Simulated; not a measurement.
# I2Mg6, a composed functional: a self-consistent calculation at fixed positions

Program: an electronic-structure code (development build), plane waves with its own PAW datasets. The cell is a known structure type with other elements put in, then strained and with its atoms displaced. It was generated, and needn't be a real material.

## Input

Lengths are in Å, energies in eV and positions fractional. Keys for the starting density, mixing and convergence are left out.

```yaml
crystal:
  lattice:
    - [6.780074, -0.120132, 0.141682]
    - [-3.494075, 5.945511, -0.09285]
    - [0.113875, -0.020426, 5.446429]
  atoms:
    - { symbol: I, position: [0.33581, 0.669929, 0.233315] }
    - { symbol: I, position: [0.703604, 0.357755, 0.768635] }
    - { symbol: Mg, position: [0.84019, 0.636921, 0.221182] }
    - { symbol: Mg, position: [0.203533, 0.887095, 0.775356] }
    - { symbol: Mg, position: [0.317881, 0.184429, 0.268207] }
    - { symbol: Mg, position: [0.136339, 0.300215, 0.714785] }
    - { symbol: Mg, position: [0.831673, 0.174609, 0.202718] }
    - { symbol: Mg, position: [0.673965, 0.844671, 0.723239] }
kpoints:
  mp_grid: { grid: [3, 3, 4], shift: [0.5, 0.0, 0.0] }
magnetization:
  spin_polarized: false
scf:
  occupations: { method: fermi_dirac }
  lower_state_search: "off"
hamiltonian:
  pseudopotentials: { kind: paw }
  xc: { exchange: { b88: 0.64, rpw86: 0.36 }, correlation: lda }
basis:
  ecutwfc: 420
```

## Result

- Free energy: -26858.4318 eV per cell, -3357.3040 eV per atom (its zero depends on the PAW datasets)
- Energy extrapolated to zero smearing: -26858.3689 eV per cell
- Valence electrons: 94
- k-points at the start of the run: 19
- Spin: not polarised

Electrons near each atom are the smooth valence density's integral over a sphere (radii in Å: I 1.40, Mg 1.40). The spheres may overlap, only waves up to 11 Å⁻¹ are summed, and the values aren't ionic charges.

| Atom | Electrons |
|---|---|
| I 1 | 15.13 |
| I 2 | 15.15 |
| Mg 3 | 8.82 |
| Mg 4 | 8.82 |
| Mg 5 | 8.83 |
| Mg 6 | 8.84 |
| Mg 7 | 8.83 |
| Mg 8 | 8.81 |

Long-wave Fourier components of the smooth valence density, as its integral over the cell times exp(-iG·r), in electrons:

| h k l | d, Å | Re | Im |
|---|---|---|---|
| 1 -1 0 | 5.961 | -6.70 | 0.16 |
| 0 1 0 | 5.883 | -5.26 | -3.24 |
| 1 0 0 | 5.782 | -1.83 | 1.25 |
| 0 0 1 | 5.443 | 4.24 | 0.09 |
| 1 -1 1 | 4.101 | 2.56 | -2.18 |
| 1 0 1 | 4.029 | -9.03 | 5.17 |
| 0 1 -1 | 4.008 | -9.18 | -3.42 |
| 0 1 1 | 3.982 | 7.13 | 5.96 |
| 1 -1 -1 | 3.942 | -12.4 | -3.10 |
| 1 0 -1 | 3.901 | 10.9 | 1.38 |
| 1 -2 0 | 3.447 | 8.94 | 4.98 |
| 2 -1 0 | 3.386 | 7.08 | -5.97 |
| 1 1 0 | 3.343 | 6.24 | -11.9 |
| 2 -2 0 | 2.980 | -29.9 | 0.62 |

This state isn't known to be the ground state.
